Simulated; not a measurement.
# BiKO6Li6, PBE: a self-consistent calculation at fixed positions

Program: an electronic-structure code (development build), plane waves with its own PAW datasets. The cell is strained, with displaced atoms. It was generated, and needn't be a real material.

## Input

Lengths are in Å, energies in eV and positions fractional. Keys for the starting density, mixing and convergence are left out.

```yaml
crystal:
  lattice:
    - [4.18803, 2.419058, 2.395334]
    - [-4.184305, 2.437129, 2.37083]
    - [0.017512, -4.819869, 2.346791]
  atoms:
    - { symbol: Bi, position: [0.001198, 0.988044, 0.992912] }
    - { symbol: K, position: [0.498359, 0.510829, 0.503626] }
    - { symbol: O, position: [0.276899, 0.905876, 0.267782] }
    - { symbol: O, position: [0.274314, 0.278551, 0.919713] }
    - { symbol: O, position: [0.916518, 0.275327, 0.287512] }
    - { symbol: O, position: [0.721156, 0.077381, 0.727226] }
    - { symbol: O, position: [0.1026, 0.713693, 0.710477] }
    - { symbol: O, position: [0.711624, 0.724047, 0.100074] }
    - { symbol: Li, position: [0.662714, 0.342242, 0.002066] }
    - { symbol: Li, position: [0.999846, 0.656903, 0.35159] }
    - { symbol: Li, position: [0.354013, 0.996495, 0.646216] }
    - { symbol: Li, position: [0.354391, 0.647679, 0.992392] }
    - { symbol: Li, position: [0.006792, 0.332371, 0.653996] }
    - { symbol: Li, position: [0.655915, 0.001934, 0.345959] }
kpoints:
  mp_grid: { grid: [4, 4, 4], shift: [0.0, 0.0, 0.5] }
magnetization:
  spin_polarized: false
scf:
  occupations: { method: fermi_dirac }
  lower_state_search: "off"
hamiltonian:
  pseudopotentials: { kind: paw }
  xc: pbe
basis:
  ecutwfc: 420
```

## Result

- Free energy: -18575.4631 eV per cell, -1326.8188 eV per atom (its zero depends on the PAW datasets)
- Energy extrapolated to zero smearing: -18575.4631 eV per cell
- Valence electrons: 78
- k-points at the start of the run: 32
- Spin: not polarised

Electrons near each atom are the smooth valence density's integral over a sphere (radii in Å: Bi 1.40, K 1.40, O 0.95, Li 1.40). The spheres may overlap, only waves up to 11 Å⁻¹ are summed, and the values aren't ionic charges.

| Atom | Electrons |
|---|---|
| Bi 1 | 13.23 |
| K 2 | 7.88 |
| O 3 | 5.73 |
| O 4 | 5.72 |
| O 5 | 5.70 |
| O 6 | 5.73 |
| O 7 | 5.72 |
| O 8 | 5.71 |
| Li 9 | 3.80 |
| Li 10 | 4.04 |
| Li 11 | 3.95 |
| Li 12 | 4.22 |
| Li 13 | 4.02 |
| Li 14 | 4.06 |

Long-wave Fourier components of the smooth valence density, as the integral over the cell of the density times exp(-iG·r), in electrons:

| h k l | d, Å | Re | Im |
|---|---|---|---|
| 1 0 0 | 5.098 | 8.89 | -0.71 |
| 0 1 0 | 5.082 | 9.44 | 1.63 |
| 0 0 1 | 5.051 | 8.89 | 0.05 |
| 0 1 -1 | 4.193 | 6.78 | -0.38 |
| 1 -1 0 | 4.186 | 6.28 | 1.65 |
| 1 0 -1 | 4.177 | 5.28 | -0.41 |
| 1 1 -1 | 3.242 | 14.7 | -0.18 |
| 1 -1 1 | 3.235 | 13.9 | -1.04 |
| 1 -1 -1 | 3.212 | 15.3 | -0.63 |
| 1 1 0 | 3.205 | 11.2 | -0.02 |
| 1 0 1 | 3.194 | 10.7 | -0.07 |
| 0 1 1 | 3.179 | 11.4 | 0.05 |
| 0 2 -1 | 2.565 | -11.3 | 0.46 |
| 2 -1 0 | 2.562 | -11.9 | 0.02 |

This state isn't known to be the ground state.
